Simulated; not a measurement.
# HoBRh3, r2SCAN: a self-consistent calculation at fixed positions

Program: an electronic-structure code (development build), plane waves with its own PAW datasets. The cell is a known structure type with other elements put in, then strained and with its atoms displaced. It was generated, and needn't be a real material.

## Input

Lengths are in Å, energies in eV and positions fractional. Keys for the starting density, mixing and convergence are left out.

```yaml
crystal:
  lattice:
    - [4.130193, -0.032831, -0.004337]
    - [-0.032831, 4.025192, -0.020596]
    - [-0.004337, -0.020596, 4.13329]
  atoms:
    - { symbol: Ho, position: [0.005858, 0.027233, 0.998748] }
    - { symbol: B, position: [0.456396, 0.515208, 0.509062] }
    - { symbol: Rh, position: [0.01701, 0.475727, 0.497372] }
    - { symbol: Rh, position: [0.514193, 0.96242, 0.509738] }
    - { symbol: Rh, position: [0.469561, 0.477772, 0.010049] }
kpoints:
  mp_grid: { grid: [4, 5, 4], shift: [0.0, 0.0, 0.5] }
magnetization:
  spin_polarized: false
scf:
  occupations: { method: fermi_dirac }
  lower_state_search: standard
hamiltonian:
  pseudopotentials: { kind: paw }
  xc: r2scan
basis:
  ecutwfc: 500
```

## Result

- Free energy: -30732.6866 eV per cell, -6146.5373 eV per atom (its zero depends on the PAW datasets)
- Energy extrapolated to zero smearing: -30732.4647 eV per cell
- Valence electrons: 75
- k-points at the start of the run: 40
- Spin: not polarised

Electrons near each atom are the smooth valence density's integral over a sphere (radii in Å: Ho 1.40, B 1.15, Rh 1.40). The spheres may overlap, only waves up to 11 Å⁻¹ are summed, and the values aren't ionic charges.

| Atom | Electrons |
|---|---|
| Ho 1 | 19.14 |
| B 2 | 4.08 |
| Rh 3 | 16.75 |
| Rh 4 | 16.74 |
| Rh 5 | 16.65 |

Long-wave Fourier components of the smooth valence density, as its integral over the cell times exp(-iG·r), in electrons:

| h k l | d, Å | Re | Im |
|---|---|---|---|
| 0 0 1 | 4.133 | 1.05 | 0.00 |
| 1 0 0 | 4.130 | 1.32 | -3.92 |
| 0 1 0 | 4.025 | 0.75 | -3.28 |
| 1 0 -1 | 2.925 | 4.39 | -1.77 |
| 1 0 1 | 2.918 | 4.03 | -2.02 |
| 1 -1 0 | 2.906 | 4.74 | 8.92 |
| 0 1 -1 | 2.898 | 4.42 | -6.22 |
| 0 1 1 | 2.869 | 3.88 | -3.24 |
| 1 1 0 | 2.859 | 3.26 | -1.12 |
| 1 -1 1 | 2.384 | 34.8 | -4.13 |
| 1 -1 -1 | 2.371 | 34.9 | -2.59 |
| 1 1 -1 | 2.361 | 34.3 | 2.62 |
| 1 1 1 | 2.342 | 34.5 | 1.14 |
| 0 0 2 | 2.067 | 31.2 | -1.43 |

This state isn't known to be the ground state.
